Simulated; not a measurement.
# Au2O2K6, r2SCAN: a self-consistent calculation at fixed positions

Program: an electronic-structure code (development build), plane waves with its own PAW datasets. The cell is strained, with displaced atoms. It was generated, and needn't be a real material.

## Input

Lengths are in Å, energies in eV and positions fractional. Keys for the starting density, mixing and convergence are left out.

```yaml
crystal:
  lattice:
    - [5.232224, 0.015425, -5.212656]
    - [0.012621, 5.212375, -0.002803]
    - [5.266664, 0.009818, 5.247096]
  atoms:
    - { symbol: Au, position: [0.987709, 0.018307, 0.016787] }
    - { symbol: Au, position: [0.507661, 0.056257, 0.517527] }
    - { symbol: O, position: [0.031695, 0.505837, 0.479736] }
    - { symbol: O, position: [0.502326, 0.460985, 0.979136] }
    - { symbol: K, position: [0.26416, 0.469938, 0.264024] }
    - { symbol: K, position: [0.764932, 0.504479, 0.732319] }
    - { symbol: K, position: [0.248828, 0.551101, 0.726722] }
    - { symbol: K, position: [0.763292, 0.47154, 0.2654] }
    - { symbol: K, position: [0.008981, 0.025864, 0.480625] }
    - { symbol: K, position: [0.458651, 0.984465, 0.021725] }
kpoints:
  mp_grid: { grid: [3, 4, 3], shift: [0.5, 0.0, 0.5] }
magnetization:
  spin_polarized: false
scf:
  occupations: { method: fermi_dirac }
  lower_state_search: "off"
hamiltonian:
  pseudopotentials: { kind: paw }
  xc: r2scan
basis:
  ecutwfc: 500
```

## Result

- Free energy: -36721.5621 eV per cell, -3672.1562 eV per atom (its zero depends on the PAW datasets)
- Energy extrapolated to zero smearing: -36721.5551 eV per cell
- Valence electrons: 104
- k-points at the start of the run: 19
- Spin: not polarised

Electrons near each atom are the smooth valence density's integral over a sphere (radii in Å: Au 1.40, O 0.95, K 1.40). The spheres may overlap, only waves up to 11 Å⁻¹ are summed, and the values aren't ionic charges.

| Atom | Electrons |
|---|---|
| Au 1 | 17.79 |
| Au 2 | 17.80 |
| O 3 | 5.62 |
| O 4 | 5.53 |
| K 5 | 7.93 |
| K 6 | 7.86 |
| K 7 | 7.90 |
| K 8 | 7.87 |
| K 9 | 7.89 |
| K 10 | 7.88 |

Long-wave Fourier components of the smooth valence density, as the integral over the cell of the density times exp(-iG·r), in electrons:

| h k l | d, Å | Re | Im |
|---|---|---|---|
| 0 0 1 | 7.434 | -3.41 | -2.01 |
| 1 0 0 | 7.386 | 0.82 | -1.43 |
| 1 0 1 | 5.249 | 6.13 | -3.69 |
| 1 0 -1 | 5.230 | 6.95 | 4.68 |
| 0 1 0 | 5.212 | 5.81 | -9.32 |
| 0 1 1 | 4.273 | -0.17 | 1.90 |
| 1 1 0 | 4.267 | 2.61 | 4.00 |
| 0 1 -1 | 4.263 | 7.84 | 4.96 |
| 1 -1 0 | 4.250 | -2.08 | -2.91 |
| 0 0 2 | 3.717 | 25.8 | -4.22 |
| 1 1 1 | 3.708 | 24.5 | -7.21 |
| 1 1 -1 | 3.694 | 26.0 | -6.53 |
| 2 0 0 | 3.693 | 25.3 | 3.91 |
| 1 -1 -1 | 3.690 | 24.3 | 6.72 |

This state isn't known to be the ground state.
